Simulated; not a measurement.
# P8Sr6, a composed functional: a self-consistent calculation at fixed positions

Program: an electronic-structure code (development build), plane waves with its own PAW datasets. The cell is a known structure type with other elements put in, then strained and with its atoms displaced. It was generated, and needn't be a real material.

## Input

Lengths are in Å, energies in eV and positions fractional. Keys for the starting density, mixing and convergence are left out.

```yaml
crystal:
  lattice:
    - [-6.607359, 0.036602, 2.915963]
    - [0.070739, -0.040925, 6.002748]
    - [-0.034702, 8.337739, 2.940698]
  atoms:
    - { symbol: P, position: [0.312026, 0.427848, 0.849002] }
    - { symbol: P, position: [0.690708, 0.609462, 0.146893] }
    - { symbol: P, position: [0.184555, 0.004301, 0.353041] }
    - { symbol: P, position: [0.810126, 0.536684, 0.658588] }
    - { symbol: P, position: [0.855724, 0.811816, 0.001027] }
    - { symbol: P, position: [0.154831, 0.670351, 0.001855] }
    - { symbol: P, position: [0.660626, 0.910806, 0.5008] }
    - { symbol: P, position: [0.349041, 0.076775, 0.497354] }
    - { symbol: Sr, position: [0.496784, 0.170342, 0.160607] }
    - { symbol: Sr, position: [0.492348, 0.849372, 0.837016] }
    - { symbol: Sr, position: [0.993924, 0.926168, 0.662664] }
    - { symbol: Sr, position: [0.01375, 0.582413, 0.335099] }
    - { symbol: Sr, position: [0.994465, 0.252932, 0.000184] }
    - { symbol: Sr, position: [0.505352, 0.497565, 0.501069] }
kpoints:
  mp_grid: { grid: [3, 4, 2], shift: [0.0, 0.5, 0.0] }
magnetization:
  spin_polarized: false
scf:
  occupations: { method: gaussian, width: 0.1221 }
  lower_state_search: "off"
hamiltonian:
  pseudopotentials: { kind: paw }
  xc: { exchange: r2scan, correlation: pbe }
basis:
  ecutwfc: 500
```

## Result

- Free energy: -27417.0411 eV per cell, -1958.3601 eV per atom (its zero depends on the PAW datasets)
- Energy extrapolated to zero smearing: -27417.0411 eV per cell
- Valence electrons: 100
- k-points at the start of the run: 12
- Spin: not polarised

Electrons near each atom are the smooth valence density's integral over a sphere (radii in Å: P 1.39, Sr 1.40). The spheres may overlap, only waves up to 11 Å⁻¹ are summed, and the values aren't ionic charges.

| Atom | Electrons |
|---|---|
| P 1 | 4.74 |
| P 2 | 4.88 |
| P 3 | 4.82 |
| P 4 | 4.76 |
| P 5 | 5.29 |
| P 6 | 5.15 |
| P 7 | 5.06 |
| P 8 | 5.12 |
| Sr 9 | 8.12 |
| Sr 10 | 8.12 |
| Sr 11 | 8.12 |
| Sr 12 | 8.12 |
| Sr 13 | 8.10 |
| Sr 14 | 8.08 |

Long-wave Fourier components of the smooth valence density, as its integral over the cell times exp(-iG·r), in electrons:

| h k l | d, Å | Re | Im |
|---|---|---|---|
| 0 0 1 | 8.357 | 0.37 | 0.20 |
| 1 0 0 | 6.641 | 0.34 | -0.33 |
| 0 1 0 | 5.272 | 0.27 | 7.35 |
| 1 0 1 | 5.242 | 3.53 | -0.35 |
| 0 1 1 | 5.211 | -7.30 | 0.44 |
| 1 1 0 | 5.163 | -8.58 | 0.40 |
| 1 0 -1 | 5.157 | 4.97 | 0.17 |
| 1 1 1 | 5.146 | -0.53 | 7.46 |
| 0 0 2 | 4.178 | 9.08 | -0.19 |
| 0 1 -1 | 3.960 | 7.51 | -8.75 |
| 1 1 -1 | 3.895 | -9.36 | -8.09 |
| 0 1 2 | 3.883 | -7.98 | -7.59 |
| 1 1 2 | 3.874 | 8.47 | -8.70 |
| 1 0 2 | 3.563 | 9.32 | 0.51 |

This state isn't known to be the ground state.
